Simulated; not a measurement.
# Ba2Sb4, a composed functional: a self-consistent calculation at fixed positions

Program: an electronic-structure code (development build), plane waves with its own PAW datasets. The cell matches entry 8100903 of the Crystallography Open Database, at 0.974 times its volume per atom.

## Input

Lengths are in Å, energies in eV and positions fractional. Keys for the starting density, mixing and convergence are left out.

```yaml
crystal:
  lattice:
    - [5.13077, 0.0, 0.0]
    - [0.0, 4.318014, 0.0]
    - [-1.872362, 0.0, 9.157945]
  atoms:
    - { symbol: Ba, position: [0.41978, 0.25, 0.2847] }
    - { symbol: Ba, position: [0.58022, 0.75, 0.7153] }
    - { symbol: Sb, position: [0.82881, 0.25, 0.02234] }
    - { symbol: Sb, position: [0.17119, 0.75, 0.97766] }
    - { symbol: Sb, position: [0.0391, 0.25, 0.6047] }
    - { symbol: Sb, position: [0.9609, 0.75, 0.3953] }
kpoints:
  mp_grid: { grid: [4, 4, 2], shift: [0.5, 0.5, 0.5] }
magnetization:
  spin_polarized: false
scf:
  occupations: { method: fermi_dirac }
  lower_state_search: "off"
hamiltonian:
  pseudopotentials: { kind: paw }
  xc: { exchange: rpw86, correlation: pbe }
basis:
  ecutwfc: 420
```

## Result

- Free energy: -38154.5469 eV per cell, -6359.0911 eV per atom (its zero depends on the PAW datasets)
- Energy extrapolated to zero smearing: -38154.5337 eV per cell
- Valence electrons: 80
- k-points at the start of the run: 8
- Spin: not polarised

Electrons near each atom are the smooth valence density's integral over a sphere (radii in Å: Ba 1.40, Sb 1.40). The spheres may overlap, only waves up to 11 Å⁻¹ are summed, and the values aren't ionic charges.

| Atom | Electrons |
|---|---|
| Ba 1 | 7.39 |
| Ba 2 | 7.39 |
| Sb 3 | 13.13 |
| Sb 4 | 13.13 |
| Sb 5 | 13.16 |
| Sb 6 | 13.16 |

Long-wave Fourier components of the smooth valence density, as its integral over the cell times exp(-iG·r), in electrons:

| h k l | d, Å | Re | Im |
|---|---|---|---|
| 0 0 1 | 9.158 | 1.84 | 0.00 |
| 1 0 0 | 5.027 | 23.7 | 0.00 |
| 1 0 -1 | 4.834 | -5.27 | 0.00 |
| 0 0 2 | 4.579 | 17.3 | 0.00 |
| 1 0 1 | 4.076 | -3.56 | 0.00 |
| 0 1 1 | 3.906 | 0.40 | 0.00 |
| 0 1 -1 | 3.906 | -0.40 | 0.00 |
| 1 0 -2 | 3.783 | 20.2 | 0.00 |
| 1 1 0 | 3.276 | 8.45 | 0.00 |
| 1 -1 0 | 3.276 | -8.45 | 0.00 |
| 1 1 -1 | 3.220 | 4.50 | 0.00 |
| 1 -1 -1 | 3.220 | -4.50 | 0.00 |
| 0 1 2 | 3.142 | -20.0 | 0.00 |
| 0 1 -2 | 3.142 | 20.0 | 0.00 |

This state isn't known to be the ground state.
